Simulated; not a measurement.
# Bi2GeP6, PBE with spin-orbit coupling: a self-consistent calculation at fixed positions

Program: an electronic-structure code (development build), plane waves with its own PAW datasets. The cell is a known structure type with other elements put in, at an estimated volume. It was generated, and needn't be a real material.

## Input

Lengths are in Å, energies in eV and positions fractional. Keys for the starting density, mixing and convergence are left out.

```yaml
crystal:
  lattice:
    - [0.0, 4.494724, 4.494724]
    - [4.494724, 0.0, 4.494724]
    - [4.494724, 4.494724, 0.0]
  atoms:
    - { symbol: Bi, position: [0.25, 0.25, 0.25] }
    - { symbol: Bi, position: [0.75, 0.75, 0.75] }
    - { symbol: Ge, position: [0.0, 0.0, 0.0] }
    - { symbol: P, position: [0.77, 0.23, 0.23] }
    - { symbol: P, position: [0.23, 0.77, 0.23] }
    - { symbol: P, position: [0.23, 0.77, 0.77] }
    - { symbol: P, position: [0.77, 0.23, 0.77] }
    - { symbol: P, position: [0.23, 0.23, 0.77] }
    - { symbol: P, position: [0.77, 0.77, 0.23] }
kpoints:
  mp_grid: { grid: [4, 4, 4], shift: [0.0, 0.0, 0.0] }
magnetization:
  noncollinear: true
  spin_orbit: true
scf:
  occupations: { method: fermi_dirac }
hamiltonian:
  pseudopotentials: { kind: paw_fr }
  xc: pbe
basis:
  ecutwfc: 420
```

## Result

- Free energy: -33694.2099 eV per cell, -3743.8011 eV per atom (its zero depends on the PAW datasets)
- Energy extrapolated to zero smearing: -33694.0800 eV per cell
- Valence electrons: 74
- k-points at the start of the run: 8
- Spin: spinor wavefunctions, with every site's spin moment under 0.01 μB

Electrons near each atom are the smooth valence density's integral over a sphere (radii in Å: Bi 1.40, Ge 1.40, P 1.39). The spheres may overlap, only waves up to 11 Å⁻¹ are summed, and the values aren't ionic charges.

| Atom | Electrons |
|---|---|
| Bi 1 | 12.65 |
| Bi 2 | 12.65 |
| Ge 3 | 15.16 |
| P 4 | 4.50 |
| P 5 | 4.50 |
| P 6 | 4.50 |
| P 7 | 4.50 |
| P 8 | 4.50 |
| P 9 | 4.50 |

Long-wave Fourier components of the smooth valence density, as its integral over the cell times exp(-iG·r), in electrons:

| h k l | d, Å | Re | Im |
|---|---|---|---|
| 0 0 1 | 5.190 | 14.7 | 0.00 |
| 0 1 0 | 5.190 | 14.7 | 0.00 |
| 1 0 0 | 5.190 | 14.7 | 0.00 |
| 1 1 1 | 5.190 | 14.7 | 0.00 |
| 0 1 1 | 4.495 | -3.69 | 0.00 |
| 1 0 1 | 4.495 | -3.69 | 0.00 |
| 1 1 0 | 4.495 | -3.69 | 0.00 |
| 0 1 -1 | 3.178 | 23.0 | 0.00 |
| 1 0 -1 | 3.178 | 23.0 | 0.00 |
| 1 1 2 | 3.178 | 23.0 | 0.00 |
| 1 2 1 | 3.178 | 23.0 | 0.00 |
| 1 -1 0 | 3.178 | 23.0 | 0.00 |
| 2 1 1 | 3.178 | 23.0 | 0.00 |
| 0 1 2 | 2.710 | 8.82 | 0.00 |

This state isn't known to be the ground state.
